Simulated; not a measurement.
# Cs2N2Cd2Se6, PBE: a self-consistent calculation at fixed positions

Program: an electronic-structure code (development build), plane waves with its own PAW datasets. The cell is a known structure type with other elements put in, at an estimated volume. It was generated, and needn't be a real material.

## Input

Lengths are in Å, energies in eV and positions fractional. Keys for the starting density, mixing and convergence are left out.

```yaml
crystal:
  lattice:
    - [4.160303, 0.0, 0.0]
    - [2.080152, -7.814231, 0.0]
    - [0.0, 0.0, -10.907926]
  atoms:
    - { symbol: Cs, position: [0.24779, 0.50442, 0.75] }
    - { symbol: Cs, position: [0.75221, 0.49558, 0.25] }
    - { symbol: "N", position: [0.5, 0.0, 0.5] }
    - { symbol: "N", position: [0.5, 0.0, 0.0] }
    - { symbol: Cd, position: [0.04068, 0.91864, 0.25] }
    - { symbol: Cd, position: [0.95932, 0.08136, 0.75] }
    - { symbol: Se, position: [0.12335, 0.7533, 0.45478] }
    - { symbol: Se, position: [0.87665, 0.2467, 0.95478] }
    - { symbol: Se, position: [0.87665, 0.2467, 0.54522] }
    - { symbol: Se, position: [0.12335, 0.7533, 0.04522] }
    - { symbol: Se, position: [0.43613, 0.12774, 0.25] }
    - { symbol: Se, position: [0.56387, 0.87226, 0.75] }
kpoints:
  mp_grid: { grid: [5, 3, 2], shift: [0.0, 0.5, 0.5] }
magnetization:
  spin_polarized: false
scf:
  occupations: { method: fermi_dirac }
  lower_state_search: "off"
hamiltonian:
  pseudopotentials: { kind: paw }
  xc: pbe
total_charge: -2
basis:
  ecutwfc: 420
```

## Result

- Free energy: -61414.3616 eV per cell, -5117.8635 eV per atom (its zero depends on the PAW datasets)
- Energy extrapolated to zero smearing: -61414.2165 eV per cell
- Valence electrons: 166
- k-points at the start of the run: 8
- Spin: not polarised

Electrons near each atom are the smooth valence density's integral over a sphere (radii in Å: Cs 1.40, N 1.02, Cd 1.40, Se 1.40). The spheres may overlap, only waves up to 11 Å⁻¹ are summed, and the values aren't ionic charges.

| Atom | Electrons |
|---|---|
| Cs 1 | 6.72 |
| Cs 2 | 6.72 |
| N 3 | 4.12 |
| N 4 | 4.12 |
| Cd 5 | 18.88 |
| Cd 6 | 18.88 |
| Se 7 | 14.85 |
| Se 8 | 14.85 |
| Se 9 | 14.85 |
| Se 10 | 14.85 |
| Se 11 | 14.95 |
| Se 12 | 14.95 |

Long-wave Fourier components of the smooth valence density, as its integral over the cell times exp(-iG·r), in electrons:

| h k l | d, Å | Re | Im |
|---|---|---|---|
| 0 1 0 | 7.814 | 49.4 | 0.00 |
| 0 1 1 | 6.352 | 12.6 | 0.00 |
| 0 1 -1 | 6.352 | -12.6 | 0.00 |
| 0 0 2 | 5.454 | -18.8 | 0.00 |
| 0 1 2 | 4.472 | -27.4 | 0.00 |
| 0 1 -2 | 4.472 | -27.4 | 0.00 |
| 1 0 0 | 4.020 | 35.6 | 0.00 |
| 1 1 0 | 4.020 | 35.6 | 0.00 |
| 0 2 0 | 3.907 | -18.3 | 0.00 |
| 1 0 1 | 3.772 | -18.5 | 0.00 |
| 1 0 -1 | 3.772 | 18.5 | 0.00 |
| 1 1 1 | 3.772 | 18.5 | 0.00 |
| 1 1 -1 | 3.772 | -18.5 | 0.00 |
| 0 2 1 | 3.678 | 2.31 | 0.00 |

This state isn't known to be the ground state.
